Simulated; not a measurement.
# F4Ge, PBE: a self-consistent calculation at fixed positions

Program: an electronic-structure code (development build), plane waves with its own PAW datasets. The cell is a crystal's, with a point defect. It was generated, and needn't be a real material.

## Input

Lengths are in Å, energies in eV and positions fractional. Keys for the starting density, mixing and convergence are left out.

```yaml
crystal:
  lattice:
    - [-2.770859, 2.787421, 2.859298]
    - [2.816168, -2.723313, 2.840498]
    - [2.728836, 2.68129, -2.79519]
  atoms:
    - { symbol: F, position: [0.349348, 0.357179, 0.353273] }
    - { symbol: F, position: [0.661654, 0.002164, 0.991449] }
    - { symbol: Ge, position: [0.99707, 0.999895, 0.635707] }
    - { symbol: F, position: [0.991684, 0.650809, 0.991034] }
    - { symbol: F, position: [0.003239, 0.99816, 0.988337] }
kpoints:
  mp_grid: { grid: [5, 5, 5], shift: [0.5, 0.5, 0.5] }
magnetization:
  spin_polarized: false
scf:
  occupations: { method: fermi_dirac }
hamiltonian:
  pseudopotentials: { kind: paw }
  xc: pbe
basis:
  ecutwfc: 420
```

## Result

- Free energy: -7516.3047 eV per cell, -1503.2609 eV per atom (its zero depends on the PAW datasets)
- Energy extrapolated to zero smearing: -7516.1753 eV per cell
- Valence electrons: 42
- k-points at the start of the run: 63
- Spin: not polarised

Electrons near each atom are the smooth valence density's integral over a sphere (radii in Å: F 0.96, Ge 1.40). The spheres may overlap, only waves up to 11 Å⁻¹ are summed, and the values aren't ionic charges.

| Atom | Electrons |
|---|---|
| F 1 | 6.53 |
| F 2 | 6.55 |
| Ge 3 | 13.07 |
| F 4 | 6.54 |
| F 5 | 6.81 |

Long-wave Fourier components of the smooth valence density, as its integral over the cell times exp(-iG·r), in electrons:

| h k l | d, Å | Re | Im |
|---|---|---|---|
| 0 1 0 | 4.006 | 15.3 | 0.16 |
| 1 0 0 | 3.991 | 15.9 | 0.61 |
| 1 0 -1 | 3.941 | 8.17 | -3.18 |
| 1 -1 0 | 3.923 | 16.0 | 0.31 |
| 0 1 -1 | 3.900 | 7.67 | -3.75 |
| 0 0 1 | 3.863 | 7.20 | 4.17 |
| 1 1 -1 | 2.849 | -9.65 | -2.77 |
| 1 -1 -1 | 2.772 | -9.86 | -3.21 |
| 1 -1 1 | 2.734 | -9.57 | 2.37 |
| 1 1 0 | 2.324 | 6.42 | 11.9 |
| 2 0 -1 | 2.311 | -1.10 | -14.4 |
| 0 2 -1 | 2.300 | -1.08 | -14.5 |
| 1 -2 0 | 2.284 | 5.61 | 11.2 |
| 0 1 1 | 2.277 | -0.47 | 14.5 |

This state isn't known to be the ground state.
